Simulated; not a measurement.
# Cl8Ga4, r2SCAN: a self-consistent calculation at fixed positions

Program: an electronic-structure code (development build), plane waves with its own PAW datasets. The cell is a known structure type with other elements put in, at an estimated volume. It was generated, and needn't be a real material.

## Input

Lengths are in Å, energies in eV and positions fractional. Keys for the starting density, mixing and convergence are left out.

```yaml
crystal:
  lattice:
    - [7.478641, 0.0, 0.0]
    - [0.0, 8.835602, 0.0]
    - [0.0, 0.0, 4.2513]
  atoms:
    - { symbol: Cl, position: [0.022, 0.845, 0.25] }
    - { symbol: Cl, position: [0.978, 0.155, 0.75] }
    - { symbol: Cl, position: [0.522, 0.655, 0.25] }
    - { symbol: Cl, position: [0.478, 0.345, 0.75] }
    - { symbol: Cl, position: [0.644, 0.075, 0.25] }
    - { symbol: Cl, position: [0.356, 0.925, 0.75] }
    - { symbol: Cl, position: [0.144, 0.425, 0.25] }
    - { symbol: Cl, position: [0.856, 0.575, 0.75] }
    - { symbol: Ga, position: [0.231, 0.074, 0.25] }
    - { symbol: Ga, position: [0.769, 0.926, 0.75] }
    - { symbol: Ga, position: [0.731, 0.426, 0.25] }
    - { symbol: Ga, position: [0.269, 0.574, 0.75] }
kpoints:
  mp_grid: { grid: [3, 2, 4], shift: [0.0, 0.5, 0.0] }
magnetization:
  spin_polarized: false
scf:
  occupations: { method: gaussian, width: 0.2429 }
  lower_state_search: "off"
hamiltonian:
  pseudopotentials: { kind: paw }
  xc: r2scan
basis:
  ecutwfc: 500
```

## Result

- Free energy: -23837.1637 eV per cell, -1986.4303 eV per atom (its zero depends on the PAW datasets)
- Energy extrapolated to zero smearing: -23836.9880 eV per cell
- Valence electrons: 108
- k-points at the start of the run: 6
- Spin: not polarised

Electrons near each atom are the smooth valence density's integral over a sphere (radii in Å: Cl 1.28, Ga 1.40). The spheres may overlap, only waves up to 11 Å⁻¹ are summed, and the values aren't ionic charges.

| Atom | Electrons |
|---|---|
| Cl 1 | 6.16 |
| Cl 2 | 6.16 |
| Cl 3 | 6.16 |
| Cl 4 | 6.16 |
| Cl 5 | 6.13 |
| Cl 6 | 6.13 |
| Cl 7 | 6.13 |
| Cl 8 | 6.13 |
| Ga 9 | 11.45 |
| Ga 10 | 11.45 |
| Ga 11 | 11.45 |
| Ga 12 | 11.45 |

Long-wave Fourier components of the smooth valence density, as its integral over the cell times exp(-iG·r), in electrons:

| h k l | d, Å | Re | Im |
|---|---|---|---|
| 1 1 0 | 5.708 | 5.03 | 0.00 |
| 1 -1 0 | 5.708 | 5.03 | 0.00 |
| 0 2 0 | 4.418 | 29.6 | 0.00 |
| 0 1 1 | 3.831 | -11.1 | 0.00 |
| 0 1 -1 | 3.831 | 11.1 | 0.00 |
| 1 2 0 | 3.804 | -17.8 | 0.00 |
| 1 -2 0 | 3.804 | 17.8 | 0.00 |
| 2 0 0 | 3.739 | -25.3 | 0.00 |
| 2 1 0 | 3.444 | -7.48 | 0.00 |
| 2 -1 0 | 3.444 | 7.48 | 0.00 |
| 1 1 1 | 3.410 | -23.5 | 0.00 |
| 1 1 -1 | 3.410 | 23.5 | 0.00 |
| 1 -1 1 | 3.410 | -23.5 | 0.00 |
| 1 -1 -1 | 3.410 | 23.5 | 0.00 |

This state isn't known to be the ground state.
